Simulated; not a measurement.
# Nb2Ti2S2Cd2Se2, PBE: a self-consistent calculation at fixed positions

Program: an electronic-structure code (development build), plane waves with its own PAW datasets. The cell is a stack of two films. It was generated, and needn't be a real material.

## Input

Lengths are in Å, energies in eV and positions fractional. Keys for the starting density, mixing and convergence are left out.

```yaml
crystal:
  lattice:
    - [4.363286, -0.008394, -0.056413]
    - [2.174374, 3.650981, -0.062044]
    - [-0.188435, -0.130511, 14.027719]
  atoms:
    - { symbol: Nb, position: [0.513101, 0.070167, 0.178169] }
    - { symbol: Nb, position: [0.864116, 0.394281, 0.421502] }
    - { symbol: Ti, position: [0.857419, 0.406054, 0.062633] }
    - { symbol: Ti, position: [0.193093, 0.727083, 0.296954] }
    - { symbol: S, position: [0.191143, 0.745201, 0.122798] }
    - { symbol: S, position: [0.53229, 0.075685, 0.358643] }
    - { symbol: Cd, position: [0.500968, 0.419556, 0.638146] }
    - { symbol: Cd, position: [0.191723, 0.074455, 0.884405] }
    - { symbol: Se, position: [0.525925, 0.400677, 0.827113] }
    - { symbol: Se, position: [0.17825, 0.076844, 0.574569] }
kpoints:
  mp_grid: { grid: [5, 5, 2], shift: [0.0, 0.5, 0.0] }
magnetization:
  spin_polarized: false
scf:
  occupations: { method: fermi_dirac }
  lower_state_search: "off"
hamiltonian:
  pseudopotentials: { kind: paw }
  xc: pbe
basis:
  ecutwfc: 420
```

## Result

- Free energy: -43357.9073 eV per cell, -4335.7907 eV per atom (its zero depends on the PAW datasets)
- Energy extrapolated to zero smearing: -43357.7706 eV per cell
- Valence electrons: 134
- k-points at the start of the run: 26
- Spin: not polarised

Electrons near each atom are the smooth valence density's integral over a sphere (radii in Å: Nb 1.40, Ti 1.40, S 1.32, Cd 1.40, Se 1.40). The spheres may overlap, only waves up to 11 Å⁻¹ are summed, and the values aren't ionic charges.

| Atom | Electrons |
|---|---|
| Nb 1 | 11.43 |
| Nb 2 | 11.28 |
| Ti 3 | 10.75 |
| Ti 4 | 10.97 |
| S 5 | 5.58 |
| S 6 | 5.55 |
| Cd 7 | 18.79 |
| Cd 8 | 18.82 |
| Se 9 | 15.10 |
| Se 10 | 15.17 |

Long-wave Fourier components of the smooth valence density, as its integral over the cell times exp(-iG·r), in electrons:

| h k l | d, Å | Re | Im |
|---|---|---|---|
| 0 0 1 | 14.022 | -2.39 | 7.49 |
| 0 0 2 | 7.011 | -3.56 | -0.74 |
| 0 0 3 | 4.674 | -9.27 | 18.5 |
| 1 0 0 | 3.753 | -13.3 | -20.3 |
| 1 1 0 | 3.739 | 22.0 | -19.6 |
| 0 1 0 | 3.655 | -2.94 | -30.0 |
| 1 1 -1 | 3.642 | -14.1 | -21.0 |
| 1 0 -1 | 3.637 | -7.26 | 15.0 |
| 1 0 1 | 3.613 | 11.3 | -13.8 |
| 1 1 1 | 3.584 | 2.13 | 15.3 |
| 0 1 -1 | 3.553 | -15.3 | 7.84 |
| 0 1 1 | 3.521 | 25.4 | -5.97 |
| 0 0 4 | 3.506 | -44.3 | -16.4 |
| 1 1 -2 | 3.344 | -18.4 | -27.2 |

This state isn't known to be the ground state.
